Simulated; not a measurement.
# Tl2K2BrO, PBE: a self-consistent calculation at fixed positions

Program: an electronic-structure code (development build), plane waves with its own PAW datasets. The cell is a crystal's, with a point defect. It was generated, and needn't be a real material.

## Input

Lengths are in Å, energies in eV and positions fractional. Keys for the starting density, mixing and convergence are left out.

```yaml
crystal:
  lattice:
    - [-0.014443, 3.842924, -0.024979]
    - [6.716234, -1.94713, -0.08311]
    - [1.950882, 0.034457, -6.180063]
  atoms:
    - { symbol: Tl, position: [0.322076, 0.734256, 0.855747] }
    - { symbol: Tl, position: [0.657294, 0.270176, 0.156517] }
    - { symbol: K, position: [0.139805, 0.228653, 0.683497] }
    - { symbol: K, position: [0.900916, 0.735843, 0.353167] }
    - { symbol: Br, position: [0.722745, 0.494777, 0.768285] }
    - { symbol: O, position: [0.256799, 0.508561, 0.249125] }
kpoints:
  mp_grid: { grid: [5, 3, 3], shift: [0.5, 0.5, 0.5] }
magnetization:
  spin_polarized: false
scf:
  occupations: { method: fermi_dirac }
  lower_state_search: "off"
hamiltonian:
  pseudopotentials: { kind: paw }
  xc: pbe
basis:
  ecutwfc: 420
```

## Result

- Free energy: -29313.5770 eV per cell, -4885.5962 eV per atom (its zero depends on the PAW datasets)
- Energy extrapolated to zero smearing: -29313.5341 eV per cell
- Valence electrons: 57
- k-points at the start of the run: 23
- Spin: not polarised

Electrons near each atom are the smooth valence density's integral over a sphere (radii in Å: Tl 1.40, K 1.40, Br 1.40, O 0.95). The spheres may overlap, only waves up to 11 Å⁻¹ are summed, and the values aren't ionic charges.

| Atom | Electrons |
|---|---|
| Tl 1 | 11.35 |
| Tl 2 | 11.31 |
| K 3 | 7.94 |
| K 4 | 7.94 |
| Br 5 | 6.44 |
| O 6 | 5.46 |

Long-wave Fourier components of the smooth valence density, as its integral over the cell times exp(-iG·r), in electrons:

| h k l | d, Å | Re | Im |
|---|---|---|---|
| 0 1 0 | 6.369 | -13.6 | 0.21 |
| 0 0 1 | 6.151 | 5.86 | 0.10 |
| 0 1 1 | 5.344 | -5.98 | 1.31 |
| 0 1 -1 | 3.859 | 1.75 | -3.28 |
| 1 -1 0 | 3.690 | -5.00 | -1.79 |
| 1 0 0 | 3.667 | -0.62 | -2.92 |
| 1 0 1 | 3.304 | 0.39 | -0.43 |
| 0 2 1 | 3.281 | -0.55 | -0.41 |
| 1 -1 -1 | 3.280 | -5.16 | -1.18 |
| 0 1 2 | 3.191 | -14.8 | 1.46 |
| 0 2 0 | 3.184 | -16.8 | -2.24 |
| 0 0 2 | 3.076 | -17.0 | 2.09 |
| 1 -1 1 | 3.061 | -15.2 | 3.05 |
| 1 0 -1 | 3.016 | -16.2 | -0.68 |

This state isn't known to be the ground state.
